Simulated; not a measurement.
# Si2Te2Sr3, PBE: a self-consistent calculation at fixed positions

Program: an electronic-structure code (development build), plane waves with its own PAW datasets. The cell is a known structure type with other elements put in, then strained and with its atoms displaced. It was generated, and needn't be a real material.

## Input

Lengths are in Å, energies in eV and positions fractional. Keys for the starting density, mixing and convergence are left out.

```yaml
crystal:
  lattice:
    - [-0.02002, -0.015676, 5.338129]
    - [4.477523, -0.01221, -0.016887]
    - [2.220286, 10.481091, -2.708359]
  atoms:
    - { symbol: Si, position: [0.341085, 0.662476, 0.732244] }
    - { symbol: Si, position: [0.631797, 0.387288, 0.301547] }
    - { symbol: Te, position: [0.452781, 0.038782, 0.871938] }
    - { symbol: Te, position: [0.589004, 0.917999, 0.143183] }
    - { symbol: Sr, position: [0.026421, 0.485778, 0.001104] }
    - { symbol: Sr, position: [0.177949, 0.847817, 0.386497] }
    - { symbol: Sr, position: [0.838636, 0.237034, 0.633381] }
kpoints:
  mp_grid: { grid: [4, 4, 2], shift: [0.5, 0.5, 0.0] }
magnetization:
  spin_polarized: false
scf:
  occupations: { method: fermi_dirac }
  lower_state_search: "off"
hamiltonian:
  pseudopotentials: { kind: paw }
  xc: pbe
basis:
  ecutwfc: 420
```

## Result

- Free energy: -25865.9735 eV per cell, -3695.1391 eV per atom (its zero depends on the PAW datasets)
- Energy extrapolated to zero smearing: -25865.9073 eV per cell
- Valence electrons: 70
- k-points at the start of the run: 16
- Spin: not polarised

Electrons near each atom are the smooth valence density's integral over a sphere (radii in Å: Si 1.40, Te 1.40, Sr 1.40). The spheres may overlap, only waves up to 11 Å⁻¹ are summed, and the values aren't ionic charges.

| Atom | Electrons |
|---|---|
| Si 1 | 3.12 |
| Si 2 | 3.00 |
| Te 3 | 14.20 |
| Te 4 | 14.14 |
| Sr 5 | 7.94 |
| Sr 6 | 7.95 |
| Sr 7 | 7.96 |

Long-wave Fourier components of the smooth valence density, as its integral over the cell times exp(-iG·r), in electrons:

| h k l | d, Å | Re | Im |
|---|---|---|---|
| 0 0 1 | 10.479 | 14.5 | -0.02 |
| 0 0 2 | 5.240 | -0.83 | 1.27 |
| 1 0 -1 | 5.180 | -16.1 | 0.22 |
| 1 0 0 | 5.165 | -12.7 | 1.25 |
| 0 1 0 | 4.383 | 17.2 | 1.78 |
| 0 1 1 | 4.374 | 17.5 | 0.34 |
| 1 0 -2 | 4.254 | -8.01 | -0.38 |
| 1 0 1 | 4.229 | -8.69 | 1.41 |
| 0 1 -1 | 3.779 | -5.20 | 2.78 |
| 0 1 2 | 3.760 | -6.98 | 2.63 |
| 0 0 3 | 3.493 | -2.93 | 0.36 |
| 1 -1 -1 | 3.443 | -12.6 | 9.85 |
| 1 1 0 | 3.418 | -13.2 | -3.15 |
| 1 0 -3 | 3.306 | 26.2 | 0.96 |

This state isn't known to be the ground state.
